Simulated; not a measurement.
# Sr2GaTaBr6, r2SCAN: a self-consistent calculation at fixed positions

Program: an electronic-structure code (development build), plane waves with its own PAW datasets. The cell is a known structure type with other elements put in, at an estimated volume. It was generated, and needn't be a real material.

## Input

Lengths are in Å, energies in eV and positions fractional. Keys for the starting density, mixing and convergence are left out.

```yaml
crystal:
  lattice:
    - [0.0, 7.10556, 0.0]
    - [7.10556, 0.0, 0.0]
    - [3.55278, 3.55278, -5.030822]
  atoms:
    - { symbol: Sr, position: [0.75, 0.25, 0.5] }
    - { symbol: Sr, position: [0.25, 0.75, 0.5] }
    - { symbol: Ga, position: [0.0, 0.0, 0.0] }
    - { symbol: Ta, position: [0.5, 0.5, 0.0] }
    - { symbol: Br, position: [0.2499, 0.2499, 0.5002] }
    - { symbol: Br, position: [0.7501, 0.7501, 0.4998] }
    - { symbol: Br, position: [0.2327, 0.2671, 0.0] }
    - { symbol: Br, position: [0.2671, 0.7673, 0.0] }
    - { symbol: Br, position: [0.7673, 0.7329, 0.0] }
    - { symbol: Br, position: [0.7329, 0.2327, 0.0] }
kpoints:
  mp_grid: { grid: [3, 3, 4], shift: [0.5, 0.5, 0.5] }
magnetization:
  spin_polarized: false
scf:
  occupations: { method: fermi_dirac }
  lower_state_search: "off"
hamiltonian:
  pseudopotentials: { kind: paw }
  xc: r2scan
basis:
  ecutwfc: 500
```

## Result

- Free energy: -37609.1680 eV per cell, -3760.9168 eV per atom (its zero depends on the PAW datasets)
- Energy extrapolated to zero smearing: -37609.0609 eV per cell
- Valence electrons: 88
- k-points at the start of the run: 18
- Spin: not polarised

Electrons near each atom are the smooth valence density's integral over a sphere (radii in Å: Sr 1.40, Ga 1.40, Ta 1.40, Br 1.40). The spheres may overlap, only waves up to 11 Å⁻¹ are summed, and the values aren't ionic charges.

| Atom | Electrons |
|---|---|
| Sr 1 | 7.90 |
| Sr 2 | 7.90 |
| Ga 3 | 12.32 |
| Ta 4 | 11.62 |
| Br 5 | 6.31 |
| Br 6 | 6.31 |
| Br 7 | 6.31 |
| Br 8 | 6.31 |
| Br 9 | 6.31 |
| Br 10 | 6.31 |

Long-wave Fourier components of the smooth valence density, as its integral over the cell times exp(-iG·r), in electrons:

| h k l | d, Å | Re | Im |
|---|---|---|---|
| 0 1 0 | 5.804 | 0.89 | 0.00 |
| 0 1 1 | 5.804 | 0.89 | 0.00 |
| 1 0 0 | 5.804 | 0.89 | 0.00 |
| 1 0 1 | 5.804 | 0.89 | 0.00 |
| 0 0 1 | 5.031 | 17.5 | 0.00 |
| 1 1 1 | 5.024 | 17.3 | 0.00 |
| 1 -1 0 | 5.024 | 17.3 | 0.00 |
| 1 1 0 | 3.555 | 21.0 | 0.00 |
| 1 1 2 | 3.555 | 21.0 | 0.00 |
| 1 -1 1 | 3.555 | 21.0 | 0.00 |
| 1 -1 -1 | 3.555 | 21.0 | 0.00 |
| 0 2 1 | 3.553 | 21.5 | 0.00 |
| 2 0 1 | 3.553 | 21.5 | 0.00 |
| 0 1 2 | 3.033 | 2.36 | 0.00 |

This state isn't known to be the ground state.
